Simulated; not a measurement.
# Li2Be2Si2O6, r2SCAN: a self-consistent calculation at fixed positions

Program: an electronic-structure code (development build), plane waves with its own PAW datasets. The cell is a known structure type with other elements put in, then strained and with its atoms displaced. It was generated, and needn't be a real material.

## Input

Lengths are in Å, energies in eV and positions fractional. Keys for the starting density, mixing and convergence are left out.

```yaml
crystal:
  lattice:
    - [5.015051, 0.004531, -0.062511]
    - [2.465347, 4.380717, -0.007604]
    - [1.901906, 1.625556, 5.574589]
  atoms:
    - { symbol: Li, position: [0.740252, 0.138846, 0.157404] }
    - { symbol: Li, position: [0.263149, 0.873351, 0.850972] }
    - { symbol: Be, position: [0.357946, 0.717522, 0.355895] }
    - { symbol: Be, position: [0.659478, 0.259112, 0.658966] }
    - { symbol: Si, position: [0.077257, 0.389264, 0.254825] }
    - { symbol: Si, position: [0.933785, 0.6016, 0.72552] }
    - { symbol: O, position: [0.120764, 0.683131, 0.215355] }
    - { symbol: O, position: [0.880176, 0.30724, 0.788287] }
    - { symbol: O, position: [0.343849, 0.094238, 0.252299] }
    - { symbol: O, position: [0.66397, 0.921363, 0.733462] }
    - { symbol: O, position: [0.258126, 0.569968, 0.649814] }
    - { symbol: O, position: [0.745618, 0.417843, 0.337915] }
kpoints:
  mp_grid: { grid: [4, 4, 3], shift: [0.5, 0.5, 0.0] }
magnetization:
  spin_polarized: false
scf:
  occupations: { method: fermi_dirac }
  lower_state_search: "off"
hamiltonian:
  pseudopotentials: { kind: paw }
  xc: r2scan
basis:
  ecutwfc: 500
```

## Result

- Free energy: -5295.8395 eV per cell, -441.3200 eV per atom (its zero depends on the PAW datasets)
- Energy extrapolated to zero smearing: -5295.8357 eV per cell
- Valence electrons: 54
- k-points at the start of the run: 24
- Spin: not polarised

Electrons near each atom are the smooth valence density's integral over a sphere (radii in Å: Li 1.40, Be 1.31, Si 1.40, O 0.95). The spheres may overlap, only waves up to 11 Å⁻¹ are summed, and the values aren't ionic charges.

| Atom | Electrons |
|---|---|
| Li 1 | 3.09 |
| Li 2 | 2.99 |
| Be 3 | 3.28 |
| Be 4 | 3.56 |
| Si 5 | 8.30 |
| Si 6 | 7.97 |
| O 7 | 5.96 |
| O 8 | 5.98 |
| O 9 | 6.03 |
| O 10 | 6.00 |
| O 11 | 6.03 |
| O 12 | 5.98 |

Long-wave Fourier components of the smooth valence density, as its integral over the cell times exp(-iG·r), in electrons:

| h k l | d, Å | Re | Im |
|---|---|---|---|
| 0 0 1 | 5.589 | -3.27 | -0.37 |
| 1 0 0 | 4.326 | 3.92 | 0.06 |
| 0 1 0 | 4.199 | -4.72 | -1.16 |
| 1 1 1 | 4.101 | -2.15 | -0.69 |
| 1 1 0 | 3.980 | 0.30 | 0.87 |
| 0 1 1 | 3.936 | 2.13 | 0.22 |
| 1 0 1 | 3.678 | -3.25 | 0.02 |
| 1 0 -1 | 3.212 | 7.44 | -0.28 |
| 0 1 -1 | 2.976 | 7.28 | -0.94 |
| 1 1 2 | 2.889 | 17.9 | 0.72 |
| 0 0 2 | 2.795 | -22.5 | -0.96 |
| 1 1 -1 | 2.765 | 0.37 | -0.88 |
| 0 1 2 | 2.708 | 3.19 | 1.03 |
| 1 -1 0 | 2.522 | -14.6 | 0.44 |

This state isn't known to be the ground state.
